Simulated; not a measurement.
# ReO6Ba2Ca, a composed functional: a self-consistent calculation at fixed positions

Program: an electronic-structure code (development build), plane waves with its own PAW datasets. The cell is strained, with displaced atoms. It was generated, and needn't be a real material.

## Input

Lengths are in Å, energies in eV and positions fractional. Keys for the starting density, mixing and convergence are left out.

```yaml
crystal:
  lattice:
    - [-0.049796, 4.291152, 4.25117]
    - [4.235967, 0.043557, 4.157817]
    - [4.168213, 4.130045, 0.111312]
  atoms:
    - { symbol: Re, position: [0.994939, 0.000259, 0.007073] }
    - { symbol: O, position: [0.76724, 0.227742, 0.231106] }
    - { symbol: O, position: [0.229129, 0.772447, 0.229959] }
    - { symbol: O, position: [0.23497, 0.767401, 0.762719] }
    - { symbol: O, position: [0.768236, 0.228027, 0.764969] }
    - { symbol: O, position: [0.229379, 0.234446, 0.758683] }
    - { symbol: O, position: [0.764643, 0.773624, 0.22694] }
    - { symbol: Ba, position: [0.254013, 0.247665, 0.248535] }
    - { symbol: Ba, position: [0.764721, 0.743635, 0.745114] }
    - { symbol: Ca, position: [0.499134, 0.494733, 0.500726] }
kpoints:
  mp_grid: { grid: [2, 2, 2], shift: [0, 0, 0] }
magnetization:
  spin_polarized: false
scf:
  occupations: { method: fermi_dirac }
hamiltonian:
  pseudopotentials: { kind: paw }
  xc: { preset: r2scan0, exx: 0.294 }
basis:
  ecutwfc: 500
```

## Result

The hybrid ran on the mesh above. Its free energy and density were then corrected to a 4×4×4 mesh, by adding the change that an r2SCAN run showed between the two meshes.

- Free energy: -28045.9916 eV per cell, -2804.5992 eV per atom (its zero depends on the PAW datasets)
- Valence electrons: 81
- k-points at the start of the run: 8
- Spin: not polarised

Electrons near each atom are the smooth valence density's integral over a sphere (radii in Å: Re 1.40, O 0.95, Ba 1.40, Ca 1.40). The spheres may overlap, only waves up to 11 Å⁻¹ are summed, and the values aren't ionic charges.

| Atom | Electrons |
|---|---|
| Re 1 | 14.42 |
| O 2 | 5.78 |
| O 3 | 5.77 |
| O 4 | 5.73 |
| O 5 | 5.76 |
| O 6 | 5.77 |
| O 7 | 5.78 |
| Ba 8 | 7.33 |
| Ba 9 | 7.33 |
| Ca 10 | 8.82 |

Long-wave Fourier components of the smooth valence density, as the integral over the cell of the density times exp(-iG·r), in electrons:

| h k l | d, Å | Re | Im |
|---|---|---|---|
| 1 0 0 | 4.952 | 7.79 | 0.28 |
| 1 1 1 | 4.876 | 7.35 | -0.25 |
| 0 1 0 | 4.806 | 7.67 | -0.28 |
| 0 0 1 | 4.704 | 6.73 | -0.28 |
| 0 1 1 | 4.226 | 17.4 | -0.80 |
| 1 0 1 | 4.184 | 17.5 | 0.86 |
| 1 1 0 | 4.145 | 17.5 | 1.15 |
| 2 1 1 | 3.020 | 11.9 | -0.72 |
| 1 -1 0 | 3.016 | 11.8 | 0.03 |
| 1 2 1 | 2.967 | 11.6 | 0.05 |
| 1 0 -1 | 2.951 | 11.2 | 0.53 |
| 1 1 2 | 2.932 | 11.1 | -0.24 |
| 0 1 -1 | 2.875 | 10.9 | 1.31 |
| 2 0 1 | 2.577 | 0.44 | 0.10 |

This state isn't known to be the ground state.
